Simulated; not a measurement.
# Cu2Rh4S8, r2SCAN: a self-consistent calculation at fixed positions

Program: an electronic-structure code (development build), plane waves with its own PAW datasets. The cell matches entry 9012162 of the Crystallography Open Database, at 1.007 times its volume per atom.

## Input

Lengths are in Å, energies in eV and positions fractional. Keys for the starting density, mixing and convergence are left out.

```yaml
crystal:
  lattice:
    - [0.0, 4.95675072, 4.95675072]
    - [4.95675072, 0.0, 4.95675072]
    - [4.95675072, 4.95675072, 0.0]
  atoms:
    - { symbol: Cu, position: [0.0, 0.0, 0.0] }
    - { symbol: Cu, position: [0.25, 0.25, 0.25] }
    - { symbol: Rh, position: [0.625, 0.625, 0.625] }
    - { symbol: Rh, position: [0.125, 0.625, 0.625] }
    - { symbol: Rh, position: [0.625, 0.625, 0.125] }
    - { symbol: Rh, position: [0.625, 0.125, 0.625] }
    - { symbol: S, position: [0.384, 0.384, 0.384] }
    - { symbol: S, position: [0.402, 0.866, 0.866] }
    - { symbol: S, position: [0.384, 0.384, 0.848] }
    - { symbol: S, position: [0.866, 0.402, 0.866] }
    - { symbol: S, position: [0.848, 0.384, 0.384] }
    - { symbol: S, position: [0.866, 0.866, 0.866] }
    - { symbol: S, position: [0.384, 0.848, 0.384] }
    - { symbol: S, position: [0.866, 0.866, 0.402] }
kpoints:
  mp_grid: { grid: [3, 3, 3], shift: [0.0, 0.0, 0.0] }
magnetization:
  spin_polarized: false
scf:
  occupations: { method: gaussian, width: 0.2466 }
  lower_state_search: "off"
hamiltonian:
  pseudopotentials: { kind: paw }
  xc: r2scan
basis:
  ecutwfc: 500
```

## Result

- Free energy: -46178.2215 eV per cell, -3298.4444 eV per atom (its zero depends on the PAW datasets)
- Energy extrapolated to zero smearing: -46178.1065 eV per cell
- Valence electrons: 154
- k-points at the start of the run: 4
- Spin: not polarised

Electrons near each atom are the smooth valence density's integral over a sphere (radii in Å: Cu 1.40, Rh 1.40, S 1.32). The spheres may overlap, only waves up to 11 Å⁻¹ are summed, and the values aren't ionic charges.

| Atom | Electrons |
|---|---|
| Cu 1 | 18.74 |
| Cu 2 | 18.74 |
| Rh 3 | 16.49 |
| Rh 4 | 16.49 |
| Rh 5 | 16.49 |
| Rh 6 | 16.49 |
| S 7 | 5.45 |
| S 8 | 5.45 |
| S 9 | 5.45 |
| S 10 | 5.45 |
| S 11 | 5.45 |
| S 12 | 5.45 |
| S 13 | 5.45 |
| S 14 | 5.45 |

Long-wave Fourier components of the smooth valence density, as its integral over the cell times exp(-iG·r), in electrons:

| h k l | d, Å | Re | Im |
|---|---|---|---|
| 0 0 1 | 5.724 | -5.68 | 5.68 |
| 0 1 0 | 5.724 | -5.68 | 5.68 |
| 1 0 0 | 5.724 | -5.68 | 5.68 |
| 1 1 1 | 5.724 | -5.68 | -5.68 |
| 0 1 -1 | 3.505 | 31.2 | 0.00 |
| 1 0 -1 | 3.505 | 31.2 | 0.00 |
| 1 1 2 | 3.505 | 31.2 | 0.00 |
| 1 2 1 | 3.505 | 31.2 | 0.00 |
| 1 -1 0 | 3.505 | 31.2 | 0.00 |
| 2 1 1 | 3.505 | 31.2 | 0.00 |
| 0 1 2 | 2.989 | 29.2 | 29.2 |
| 0 2 1 | 2.989 | 29.2 | 29.2 |
| 1 0 2 | 2.989 | 29.2 | 29.2 |
| 1 1 -1 | 2.989 | 29.2 | -29.2 |

This state isn't known to be the ground state.
